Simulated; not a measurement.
# As2Ge2, PBE: a self-consistent calculation at fixed positions

Program: an electronic-structure code (development build), plane waves with its own PAW datasets. The cell is strained, with displaced atoms. It was generated, and needn't be a real material.

## Input

Lengths are in Å, energies in eV and positions fractional. Keys for the starting density, mixing and convergence are left out.

```yaml
crystal:
  lattice:
    - [-1.835045, 5.566665, 2.796646]
    - [3.674718, -0.015515, 0.032596]
    - [1.804016, 1.855435, -2.816182]
  atoms:
    - { symbol: As, position: [0.217894, 0.436029, 0.376301] }
    - { symbol: As, position: [0.710672, 0.424219, 0.88166] }
    - { symbol: Ge, position: [0.996105, 0.99904, 0.004485] }
    - { symbol: Ge, position: [0.495114, 0.982677, 0.514496] }
kpoints:
  mp_grid: { grid: [3, 6, 5], shift: [0.5, 0.0, 0.5] }
magnetization:
  spin_polarized: false
scf:
  occupations: { method: fermi_dirac }
  lower_state_search: "off"
hamiltonian:
  pseudopotentials: { kind: paw }
  xc: pbe
basis:
  ecutwfc: 420
```

## Result

- Free energy: -18301.8060 eV per cell, -4575.4515 eV per atom (its zero depends on the PAW datasets)
- Energy extrapolated to zero smearing: -18301.7840 eV per cell
- Valence electrons: 58
- k-points at the start of the run: 46
- Spin: not polarised

Electrons near each atom are the smooth valence density's integral over a sphere (radii in Å: As 1.40, Ge 1.40). The spheres may overlap, only waves up to 11 Å⁻¹ are summed, and the values aren't ionic charges.

| Atom | Electrons |
|---|---|
| As 1 | 14.19 |
| As 2 | 14.19 |
| Ge 3 | 12.99 |
| Ge 4 | 13.03 |

Long-wave Fourier components of the smooth valence density, as its integral over the cell times exp(-iG·r), in electrons:

| h k l | d, Å | Re | Im |
|---|---|---|---|
| 1 0 0 | 6.190 | -0.59 | -0.21 |
| 0 0 1 | 3.368 | 0.28 | 0.38 |
| 1 -1 0 | 3.187 | -0.27 | 1.02 |
| 0 1 1 | 3.140 | 0.39 | -0.54 |
| 1 0 1 | 3.110 | 2.52 | 10.7 |
| 0 1 0 | 3.106 | 1.00 | -7.62 |
| 2 0 0 | 3.095 | 1.13 | -7.82 |
| 1 -1 -1 | 3.056 | 2.63 | -10.8 |
| 1 0 -1 | 2.827 | 28.4 | 18.2 |
| 2 -1 0 | 2.622 | 36.0 | 0.14 |
| 1 1 1 | 2.600 | 35.6 | -2.21 |
| 1 1 0 | 2.492 | 0.90 | -0.29 |
| 2 -1 -1 | 2.462 | 0.28 | 0.55 |
| 2 0 1 | 2.419 | 0.46 | 0.25 |

This state isn't known to be the ground state.
